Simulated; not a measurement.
# Mn2La2Ge2, a composed functional: a self-consistent calculation at fixed positions

Program: an electronic-structure code (development build), plane waves with its own PAW datasets. The cell is a known structure type with other elements put in, at an estimated volume. It was generated, and needn't be a real material.

## Input

Lengths are in Å, energies in eV and positions fractional. Keys for the starting density, mixing and convergence are left out.

```yaml
crystal:
  lattice:
    - [4.44351712, 0.0, 0.0]
    - [0.0, 4.44351712, 0.0]
    - [0.0, 0.0, 7.6369665]
  atoms:
    - { symbol: Mn, position: [0.0, 0.0, 0.0], spin: 4.5 }
    - { symbol: Mn, position: [0.5, 0.5, 0.0], spin: -4.5 }
    - { symbol: La, position: [0.5, 0.0, 0.6616] }
    - { symbol: La, position: [0.0, 0.5, 0.3384] }
    - { symbol: Ge, position: [0.5, 0.0, 0.2197] }
    - { symbol: Ge, position: [0.0, 0.5, 0.7803] }
kpoints:
  mp_grid: { grid: [4, 4, 3], shift: [0, 0, 0] }
magnetization:
  spin_polarized: true
scf:
  occupations: { method: fermi_dirac, width: 0.0577 }
hamiltonian:
  pseudopotentials: { kind: paw }
  xc: { exchange: pbe, correlation: pbe, exx: { coeff: 0.377 } }
basis:
  ecutwfc: 420
```

## Result

- Free energy: -28904.0929 eV per cell, -4817.3488 eV per atom (its zero depends on the PAW datasets)
- Energy extrapolated to zero smearing: -28904.0929 eV per cell
- Valence electrons: 80
- k-points at the start of the run: 12
- Spin: collinear
- Total spin moment of the cell: about 0.0 μB

Electrons near each atom are the smooth valence density's integral over a sphere (radii in Å: Mn 1.40, La 1.40, Ge 1.40). The spheres may overlap, only waves up to 11 Å⁻¹ are summed, and the values aren't ionic charges. The spin moments are the program's own, from other spheres that don't overlap.

| Atom | Electrons | Spin moment, μB |
|---|---|---|
| Mn 1 | 13.92 | 4.52 |
| Mn 2 | 13.92 | -4.52 |
| La 3 | 8.11 | 0.00 |
| La 4 | 8.11 | 0.00 |
| Ge 5 | 12.98 | 0.00 |
| Ge 6 | 12.98 | 0.00 |

Long-wave Fourier components of the smooth valence density, as the integral over the cell of the density times exp(-iG·r), in electrons:

| h k l | d, Å | Re | Im |
|---|---|---|---|
| 0 0 1 | 7.637 | 23.3 | 0.00 |
| 0 1 1 | 3.841 | 0.00 | -12.2 |
| 0 1 -1 | 3.841 | 0.00 | 12.2 |
| 1 0 1 | 3.841 | 0.00 | 12.2 |
| 1 0 -1 | 3.841 | 0.00 | -12.2 |
| 0 0 2 | 3.818 | -2.19 | 0.00 |
| 1 1 0 | 3.142 | -7.07 | 0.00 |
| 1 -1 0 | 3.142 | -7.07 | 0.00 |
| 1 1 1 | 2.906 | 20.4 | 0.00 |
| 1 1 -1 | 2.906 | 20.4 | 0.00 |
| 1 -1 1 | 2.906 | 20.4 | 0.00 |
| 1 -1 -1 | 2.906 | 20.4 | 0.00 |
| 0 1 2 | 2.896 | 0.00 | -13.7 |
| 0 1 -2 | 2.896 | 0.00 | 13.7 |

This state isn't known to be the ground state.
